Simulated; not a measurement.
# CaNi2As2, a composed functional: a self-consistent calculation at fixed positions

Program: an electronic-structure code (development build), plane waves with its own PAW datasets. The cell is a known structure type with other elements put in, at an estimated volume. It was generated, and needn't be a real material.

## Input

Lengths are in Å, energies in eV and positions fractional. Keys for the starting density, mixing and convergence are left out.

```yaml
crystal:
  lattice:
    - [0.0, 3.78766347, 0.0]
    - [3.78766347, 0.0, 0.0]
    - [1.89383124, 1.89383124, -5.9669473]
  atoms:
    - { symbol: Ca, position: [0.0, 0.0, 0.0], spin: 0.0 }
    - { symbol: Ni, position: [0.25, 0.75, 0.5], spin: 2.0 }
    - { symbol: Ni, position: [0.75, 0.25, 0.5], spin: 2.0 }
    - { symbol: As, position: [0.36, 0.36, 0.28], spin: 0.0 }
    - { symbol: As, position: [0.64, 0.64, 0.72], spin: 0.0 }
kpoints:
  mp_grid: { grid: [5, 5, 3], shift: [0, 0, 0] }
magnetization:
  spin_polarized: true
scf:
  occupations: { method: fermi_dirac, width: 0.0379 }
hamiltonian:
  pseudopotentials: { kind: paw }
  xc:
    exchange: pbe
    correlation: pbe
    exx: { coeff: 0.207, omega: 0.299 }
basis:
  ecutwfc: 420
```

## Result

- Free energy: -23210.6294 eV per cell, -4642.1259 eV per atom (its zero depends on the PAW datasets)
- Energy extrapolated to zero smearing: -23210.6246 eV per cell
- Valence electrons: 76
- k-points at the start of the run: 24
- Spin: collinear
- Total spin moment of the cell: about 1.9 μB

Electrons near each atom are the smooth valence density's integral over a sphere (radii in Å: Ca 1.40, Ni 1.38, As 1.40). The spheres may overlap, only waves up to 11 Å⁻¹ are summed, and the values aren't ionic charges. The spin moments are the program's own, from other spheres that don't overlap.

| Atom | Electrons | Spin moment, μB |
|---|---|---|
| Ca 1 | 8.35 | 0.06 |
| Ni 2 | 18.10 | 0.74 |
| Ni 3 | 18.10 | 0.74 |
| As 4 | 14.40 | 0.08 |
| As 5 | 14.40 | 0.08 |

Long-wave Fourier components of the smooth valence density, as its integral over the cell times exp(-iG·r), in electrons:

| h k l | d, Å | Re | Im |
|---|---|---|---|
| 0 0 1 | 5.967 | -30.0 | 0.00 |
| 0 1 1 | 3.610 | -7.92 | 0.00 |
| 1 0 0 | 3.610 | -7.92 | 0.00 |
| 0 1 0 | 3.610 | -7.92 | 0.00 |
| 1 0 1 | 3.610 | -7.92 | 0.00 |
| 0 0 2 | 2.983 | 14.0 | 0.00 |
| 0 1 2 | 2.743 | 21.6 | 0.00 |
| 0 1 -1 | 2.743 | 21.6 | 0.00 |
| 1 0 2 | 2.743 | 21.6 | 0.00 |
| 1 0 -1 | 2.743 | 21.6 | 0.00 |
| 1 1 1 | 2.678 | -2.13 | 0.00 |
| 1 -1 0 | 2.678 | -2.12 | 0.00 |
| 1 1 0 | 2.443 | 25.7 | 0.00 |
| 1 1 2 | 2.443 | 25.7 | 0.00 |

This state isn't known to be the ground state.
